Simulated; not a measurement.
# C2NSiH7, BLYP: a self-consistent calculation at fixed positions

Program: an electronic-structure code (development build), plane waves with its own PAW datasets. The system is an isolated atom, molecule or cluster in a periodic box.

## Input

Lengths are in Å, energies in eV and positions fractional. Keys for the starting density, mixing and convergence are left out.

```yaml
crystal:
  lattice:
    - [11.599617, 0.0, 0.0]
    - [0.0, 12.254954, 0.0]
    - [0.0, 0.0, 14.740143]
  atoms:
    - { symbol: C, position: [0.520507214, 0.48392414, 0.633511988] }
    - { symbol: "N", position: [0.472751902, 0.531078077, 0.557548499] }
    - { symbol: Si, position: [0.544159669, 0.470426645, 0.457240487] }
    - { symbol: C, position: [0.557966359, 0.549413312, 0.369540845] }
    - { symbol: H, position: [0.612140954, 0.497934725, 0.639669801] }
    - { symbol: H, position: [0.473373857, 0.512272121, 0.694777979] }
    - { symbol: H, position: [0.512373966, 0.392880801, 0.631624831] }
    - { symbol: H, position: [0.387859046, 0.496584395, 0.557944091] }
    - { symbol: H, position: [0.582568315, 0.367118175, 0.462205005] }
    - { symbol: H, position: [0.516297487, 0.632881825, 0.365964428] }
    - { symbol: H, position: [0.59442371, 0.513289277, 0.305222021] }
kpoints:
  mp_grid: { grid: [1, 1, 1], shift: [0.0, 0.0, 0.0] }
magnetization:
  spin_polarized: false
scf:
  occupations: { method: gaussian, width: 0.0781 }
  lower_state_search: "off"
hamiltonian:
  pseudopotentials: { kind: paw }
  xc: blyp
basis:
  ecutwfc: 420
```

## Result

- Free energy: -1638.7991 eV per cell, -148.9817 eV per atom (its zero depends on the PAW datasets)
- Energy extrapolated to zero smearing: -1638.7991 eV per cell
- Valence electrons: 24
- k-points at the start of the run: 1
- Spin: not polarised

Electrons near each atom are the smooth valence density's integral over a sphere (radii in Å: C 1.06, N 1.02, Si 1.40, H 0.66). The spheres may overlap, only waves up to 11 Å⁻¹ are summed, and the values aren't ionic charges.

| Atom | Electrons |
|---|---|
| C 1 | 4.86 |
| N 2 | 5.40 |
| Si 3 | 4.57 |
| C 4 | 4.28 |
| H 5 | 0.90 |
| H 6 | 0.86 |
| H 7 | 0.87 |
| H 8 | 0.88 |
| H 9 | 0.81 |
| H 10 | 0.80 |
| H 11 | 0.81 |

Long-wave Fourier components of the smooth valence density, as its integral over the cell times exp(-iG·r), in electrons:

| h k l | d, Å | Re | Im |
|---|---|---|---|
| 0 0 1 | 14.740 | -18.0 | 1.57 |
| 0 1 0 | 12.255 | -21.9 | 0.74 |
| 1 0 0 | 11.600 | -21.8 | 3.12 |
| 0 1 1 | 9.424 | 17.8 | -2.15 |
| 0 1 -1 | 9.424 | 14.9 | 1.46 |
| 1 0 1 | 9.116 | 18.0 | -3.67 |
| 1 0 -1 | 9.116 | 14.7 | -0.25 |
| 1 1 0 | 8.424 | 20.1 | -3.44 |
| 1 -1 0 | 8.424 | 19.6 | -1.96 |
| 0 0 2 | 7.370 | 5.33 | -2.41 |
| 1 1 1 | 7.314 | -18.1 | 4.36 |
| 1 1 -1 | 7.314 | -12.4 | -0.34 |
| 1 -1 1 | 7.314 | -14.7 | 2.71 |
| 1 -1 -1 | 7.314 | -14.3 | -0.22 |

This state isn't known to be the ground state.
